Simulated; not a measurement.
# SmSb, LDA: a self-consistent calculation at fixed positions

Program: an electronic-structure code (development build), plane waves with its own PAW datasets. The cell is strained, with displaced atoms. It was generated, and needn't be a real material.

## Input

Lengths are in Å, energies in eV and positions fractional. Keys for the starting density, mixing and convergence are left out.

```yaml
crystal:
  lattice:
    - [-0.021733, 3.207729, 3.155916]
    - [3.1348, -0.014798, 3.148981]
    - [3.0665, 3.132494, 0.053502]
  atoms:
    - { symbol: Sm, position: [0.540247, 0.403997, 0.548267], spin: 5, spin_axis: [1.0, 0.0, 0.0] }
    - { symbol: Sb, position: [0.982954, 0.034805, 0.052477] }
kpoints:
  mp_grid: { grid: [5, 5, 5], shift: [0.5, 0.5, 0.0] }
magnetization:
  noncollinear: true
  spin_orbit: false
  spin_spiral: { q: [0.0, 0.0, 0.5] }
scf:
  occupations: { method: fermi_dirac, width: 0.0701 }
hamiltonian:
  pseudopotentials: { kind: paw }
  xc: lda
basis:
  ecutwfc: 420
```

## Result

- Free energy: -14385.5400 eV per cell, -7192.7700 eV per atom (its zero depends on the PAW datasets)
- Energy extrapolated to zero smearing: -14385.4477 eV per cell
- Valence electrons: 31
- k-points at the start of the run: 63
- Spin: spinor wavefunctions

Electrons near each atom are the smooth valence density's integral over a sphere (radii in Å: Sm 1.40, Sb 1.40). The spheres may overlap, only waves up to 11 Å⁻¹ are summed, and the values aren't ionic charges. The spin moments are the program's own, under a smooth weight round each atom that overlaps its neighbours', so an atom can show some of a neighbour's spin and they needn't add up to the total. Each is in the spiral's frame at its atom.

| Atom | Electrons | Spin moment (x, y, z), μB |
|---|---|---|
| Sm 1 | 13.82 | 5.20, 0.00, 0.00 |
| Sb 2 | 13.35 | 0.00, 0.01, 0.00 |

Long-wave Fourier components of the smooth valence density, as its integral over the cell times exp(-iG·r), in electrons:

| h k l | d, Å | Re | Im |
|---|---|---|---|
| 1 0 0 | 3.662 | 0.35 | 3.70 |
| 0 1 0 | 3.652 | 1.67 | -8.12 |
| 1 1 1 | 3.629 | -0.89 | -4.91 |
| 0 0 1 | 3.548 | 0.01 | -0.29 |
| 1 0 1 | 3.176 | 16.9 | -6.90 |
| 1 1 0 | 3.125 | 17.6 | 2.06 |
| 0 1 1 | 3.110 | 16.4 | -2.17 |
| 1 -1 0 | 2.255 | 10.4 | -2.57 |
| 2 1 1 | 2.250 | 12.4 | -3.46 |
| 1 2 1 | 2.222 | 10.0 | -0.33 |
| 0 1 -1 | 2.206 | 10.2 | 5.50 |
| 1 1 2 | 2.191 | 10.4 | -6.02 |
| 1 0 -1 | 2.188 | 11.8 | 3.03 |
| 2 0 1 | 1.932 | 2.15 | 2.90 |

This state isn't known to be the ground state. An open f shell has many self-consistent states, and a run often ends in a higher one.
